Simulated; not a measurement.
# Be2, r2SCANh: a self-consistent calculation at fixed positions

Program: an electronic-structure code (development build), plane waves with its own PAW datasets. The cell is a known structure type with other elements put in, at an estimated volume. It was generated, and needn't be a real material.

## Input

Lengths are in Å, energies in eV and positions fractional. Keys for the starting density, mixing and convergence are left out.

```yaml
crystal:
  lattice:
    - [1.031977, 1.787437, 0.0]
    - [-1.031977, 1.787437, 0.0]
    - [0.0, 0.0, 3.892363]
  atoms:
    - { symbol: Be, position: [0.33333, 0.33334, 0.25] }
    - { symbol: Be, position: [0.66666, 0.66667, 0.75] }
kpoints:
  mp_grid: { grid: [7, 7, 3], shift: [0, 0, 0] }
magnetization:
  spin_polarized: false
scf:
  occupations: { method: fermi_dirac, width: 0.0469 }
hamiltonian:
  pseudopotentials: { kind: paw }
  xc: r2scanh
basis:
  ecutwfc: 500
```

## Result

The hybrid ran on the mesh above. Its free energy and density were then corrected to a 10×10×5 mesh, by adding the change that an r2SCAN run showed between the two meshes.

- Free energy: -186.2602 eV per cell, -93.1301 eV per atom (its zero depends on the PAW datasets)
- Valence electrons: 4
- k-points at the start of the run: 16
- Spin: not polarised

Electrons near each atom are the smooth valence density's integral over a sphere (radii in Å: Be 1.31). The spheres may overlap, only waves up to 11 Å⁻¹ are summed, and the values aren't ionic charges.

| Atom | Electrons |
|---|---|
| Be 1 | 2.67 |
| Be 2 | 2.67 |

Long-wave Fourier components of the smooth valence density, as its integral over the cell times exp(-iG·r), in electrons:

| h k l | d, Å | Re | Im |
|---|---|---|---|
| 0 0 2 | 1.946 | -0.15 | 0.00 |
| 0 1 0 | 1.787 | 0.03 | 0.00 |
| 1 1 0 | 1.787 | 0.03 | 0.00 |
| 1 0 0 | 1.787 | 0.03 | 0.00 |
| 0 1 1 | 1.624 | 0.14 | 0.00 |
| 0 1 -1 | 1.624 | -0.14 | 0.00 |
| 1 1 1 | 1.624 | -0.14 | 0.00 |
| 1 1 -1 | 1.624 | 0.14 | 0.00 |
| 1 0 1 | 1.624 | 0.14 | 0.00 |
| 1 0 -1 | 1.624 | -0.14 | 0.00 |
| 0 1 2 | 1.317 | -0.04 | 0.00 |
| 0 1 -2 | 1.317 | -0.04 | 0.00 |
| 1 1 2 | 1.317 | -0.04 | 0.00 |
| 1 1 -2 | 1.317 | -0.04 | 0.00 |

This state isn't known to be the ground state.
